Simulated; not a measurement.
# TiSe2Li, a composed functional: a self-consistent calculation at fixed positions

Program: an electronic-structure code (development build), plane waves with its own PAW datasets. The cell is a known structure type with other elements put in, then strained and with its atoms displaced. It was generated, and needn't be a real material.

## Input

Lengths are in Å, energies in eV and positions fractional. Keys for the starting density, mixing and convergence are left out.

```yaml
crystal:
  lattice:
    - [3.632318, -0.026386, -0.010232]
    - [-1.83901, 3.18719, 0.005334]
    - [-0.017111, 0.00042, 6.079299]
  atoms:
    - { symbol: Ti, position: [0.983639, 0.995109, 0.998633] }
    - { symbol: Se, position: [0.322359, 0.668159, 0.262191] }
    - { symbol: Se, position: [0.580665, 0.292043, 0.730831] }
    - { symbol: Li, position: [0.996846, 0.995388, 0.478532] }
kpoints:
  mp_grid: { grid: [6, 6, 3], shift: [0.5, 0.0, 0.5] }
magnetization:
  spin_polarized: false
scf:
  occupations: { method: fermi_dirac, width: 0.0236 }
  lower_state_search: "off"
hamiltonian:
  pseudopotentials: { kind: paw }
  xc: { exchange: { slater: 0.54, b88: 0.46 }, correlation: pbe }
basis:
  ecutwfc: 420
```

## Result

- Free energy: -13484.1403 eV per cell, -3371.0351 eV per atom (its zero depends on the PAW datasets)
- Energy extrapolated to zero smearing: -13484.1380 eV per cell
- Valence electrons: 47
- k-points at the start of the run: 54
- Spin: not polarised

Electrons near each atom are the smooth valence density's integral over a sphere (radii in Å: Ti 1.40, Se 1.40, Li 1.40). The spheres may overlap, only waves up to 11 Å⁻¹ are summed, and the values aren't ionic charges.

| Atom | Electrons |
|---|---|
| Ti 1 | 10.81 |
| Se 2 | 15.13 |
| Se 3 | 15.10 |
| Li 4 | 3.14 |

Long-wave Fourier components of the smooth valence density, as the integral over the cell of the density times exp(-iG·r), in electrons:

| h k l | d, Å | Re | Im |
|---|---|---|---|
| 0 0 1 | 6.079 | 4.97 | -0.31 |
| 0 1 0 | 3.174 | 0.99 | -0.79 |
| 1 -1 0 | 3.172 | 0.37 | -1.14 |
| 1 0 0 | 3.133 | -5.35 | -3.85 |
| 0 0 2 | 3.040 | -12.5 | -0.31 |
| 1 -1 -1 | 2.818 | -12.8 | -2.15 |
| 0 1 1 | 2.813 | 24.8 | 2.89 |
| 0 1 -1 | 2.813 | -13.2 | -1.56 |
| 1 -1 1 | 2.807 | 24.4 | 4.27 |
| 1 0 -1 | 2.790 | 20.7 | 5.41 |
| 1 0 1 | 2.779 | -7.80 | -3.87 |
| 1 -1 -2 | 2.200 | 16.6 | 1.18 |
| 0 1 2 | 2.195 | 10.0 | 1.26 |
| 0 1 -2 | 2.195 | 16.2 | 0.44 |

This state isn't known to be the ground state.
